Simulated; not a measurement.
# Sn6CdPt, BLYP: a self-consistent calculation at fixed positions

Program: an electronic-structure code (development build), plane waves with its own PAW datasets. The cell is a known structure type with other elements put in, then strained and with its atoms displaced. It was generated, and needn't be a real material.

## Input

Lengths are in Å, energies in eV and positions fractional. Keys for the starting density, mixing and convergence are left out.

```yaml
crystal:
  lattice:
    - [6.220403, 0.184138, -0.025353]
    - [-2.950734, 5.313722, 0.004797]
    - [-3.081192, 1.701195, 5.850016]
  atoms:
    - { symbol: Sn, position: [0.249706, 0.076412, 0.793556] }
    - { symbol: Sn, position: [0.920165, 0.378427, 0.785338] }
    - { symbol: Sn, position: [0.610048, 0.743309, 0.777187] }
    - { symbol: Sn, position: [0.755827, 0.912307, 0.221546] }
    - { symbol: Sn, position: [0.082058, 0.628949, 0.205875] }
    - { symbol: Sn, position: [0.369131, 0.240913, 0.207225] }
    - { symbol: Cd, position: [0.499474, 0.496728, 0.500435] }
    - { symbol: Pt, position: [0.995136, 0.989857, 0.005629] }
kpoints:
  mp_grid: { grid: [4, 4, 3], shift: [0.0, 0.0, 0.0] }
magnetization:
  spin_polarized: false
scf:
  occupations: { method: tetrahedron }
  lower_state_search: "off"
hamiltonian:
  pseudopotentials: { kind: paw }
  xc: blyp
basis:
  ecutwfc: 420
```

## Result

- Free energy: -57052.8387 eV per cell, -7131.6048 eV per atom (its zero depends on the PAW datasets)
- Valence electrons: 122
- k-points at the start of the run: 26
- Spin: not polarised

Electrons near each atom are the smooth valence density's integral over a sphere (radii in Å: Sn 1.40, Cd 1.40, Pt 1.40). The spheres may overlap, only waves up to 11 Å⁻¹ are summed, and the values aren't ionic charges.

| Atom | Electrons |
|---|---|
| Sn 1 | 12.49 |
| Sn 2 | 12.54 |
| Sn 3 | 12.44 |
| Sn 4 | 12.52 |
| Sn 5 | 12.71 |
| Sn 6 | 12.53 |
| Cd 7 | 19.17 |
| Pt 8 | 18.43 |

Long-wave Fourier components of the smooth valence density, as its integral over the cell times exp(-iG·r), in electrons:

| h k l | d, Å | Re | Im |
|---|---|---|---|
| 0 0 1 | 5.840 | 14.1 | -0.33 |
| 1 0 0 | 5.258 | 1.59 | -0.83 |
| 0 1 0 | 5.163 | 1.64 | 1.67 |
| 1 -1 -1 | 5.039 | 1.49 | -0.28 |
| 1 0 -1 | 4.693 | 36.1 | 0.08 |
| 0 1 1 | 4.591 | 35.6 | -1.48 |
| 1 -1 0 | 4.494 | 35.5 | -1.43 |
| 1 0 1 | 3.419 | 24.9 | -3.01 |
| 0 1 -1 | 3.406 | 23.7 | 1.92 |
| 1 -1 -2 | 3.373 | 23.7 | -0.57 |
| 1 1 0 | 3.197 | 0.91 | 0.07 |
| 2 -1 -1 | 3.106 | 0.83 | 0.48 |
| 1 -2 -1 | 3.037 | -0.28 | -0.42 |
| 1 0 -2 | 2.971 | -3.15 | 0.47 |

This state isn't known to be the ground state.
